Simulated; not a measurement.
# Fe2I4, r2SCAN: a self-consistent calculation at fixed positions

Program: an electronic-structure code (development build), plane waves with its own PAW datasets. The cell is a known structure type with other elements put in, at an estimated volume. It was generated, and needn't be a real material.

## Input

Lengths are in Å, energies in eV and positions fractional. Keys for the starting density, mixing and convergence are left out.

```yaml
crystal:
  lattice:
    - [5.59610172, 0.0, 0.0]
    - [0.0, 6.73419216, 0.0]
    - [0.0, 0.0, 4.17226385]
  atoms:
    - { symbol: Fe, position: [0.0, 0.0, 0.0] }
    - { symbol: Fe, position: [0.5, 0.5, 0.5] }
    - { symbol: I, position: [0.2135, 0.3692, 0.0] }
    - { symbol: I, position: [0.7865, 0.6308, 0.0] }
    - { symbol: I, position: [0.7135, 0.1308, 0.5] }
    - { symbol: I, position: [0.2865, 0.8692, 0.5] }
kpoints:
  mp_grid: { grid: [3, 3, 4], shift: [0.5, 0.0, 0.5] }
magnetization:
  spin_polarized: false
scf:
  occupations: { method: methfessel_paxton, width: 0.0544 }
  lower_state_search: "off"
hamiltonian:
  pseudopotentials: { kind: paw }
  xc: r2scan
basis:
  ecutwfc: 500
```

## Result

- Free energy: -39080.4283 eV per cell, -6513.4047 eV per atom (its zero depends on the PAW datasets)
- Energy extrapolated to zero smearing: -39080.4283 eV per cell
- Valence electrons: 100
- k-points at the start of the run: 8
- Spin: not polarised

Electrons near each atom are the smooth valence density's integral over a sphere (radii in Å: Fe 1.40, I 1.40). The spheres may overlap, only waves up to 11 Å⁻¹ are summed, and the values aren't ionic charges.

| Atom | Electrons |
|---|---|
| Fe 1 | 15.31 |
| Fe 2 | 15.31 |
| I 3 | 15.15 |
| I 4 | 15.15 |
| I 5 | 15.15 |
| I 6 | 15.15 |

Long-wave Fourier components of the smooth valence density, as the integral over the cell of the density times exp(-iG·r), in electrons:

| h k l | d, Å | Re | Im |
|---|---|---|---|
| 1 1 0 | 4.304 | 18.7 | 0.00 |
| 1 -1 0 | 4.304 | 18.7 | 0.00 |
| 0 1 1 | 3.547 | -6.41 | 0.00 |
| 0 1 -1 | 3.547 | -6.41 | 0.00 |
| 0 2 0 | 3.367 | 21.0 | 0.00 |
| 1 0 1 | 3.345 | 34.1 | 0.00 |
| 1 0 -1 | 3.345 | 34.1 | 0.00 |
| 1 1 1 | 2.996 | -28.8 | 0.00 |
| 1 1 -1 | 2.996 | -28.8 | 0.00 |
| 1 -1 1 | 2.996 | 28.8 | 0.00 |
| 1 -1 -1 | 2.996 | 28.8 | 0.00 |
| 1 2 0 | 2.885 | 37.9 | 0.00 |
| 1 -2 0 | 2.885 | -37.9 | 0.00 |
| 2 0 0 | 2.798 | -12.1 | 0.00 |

This state isn't known to be the ground state. Spin polarisation was switched off, and a magnetic state may lie much lower.
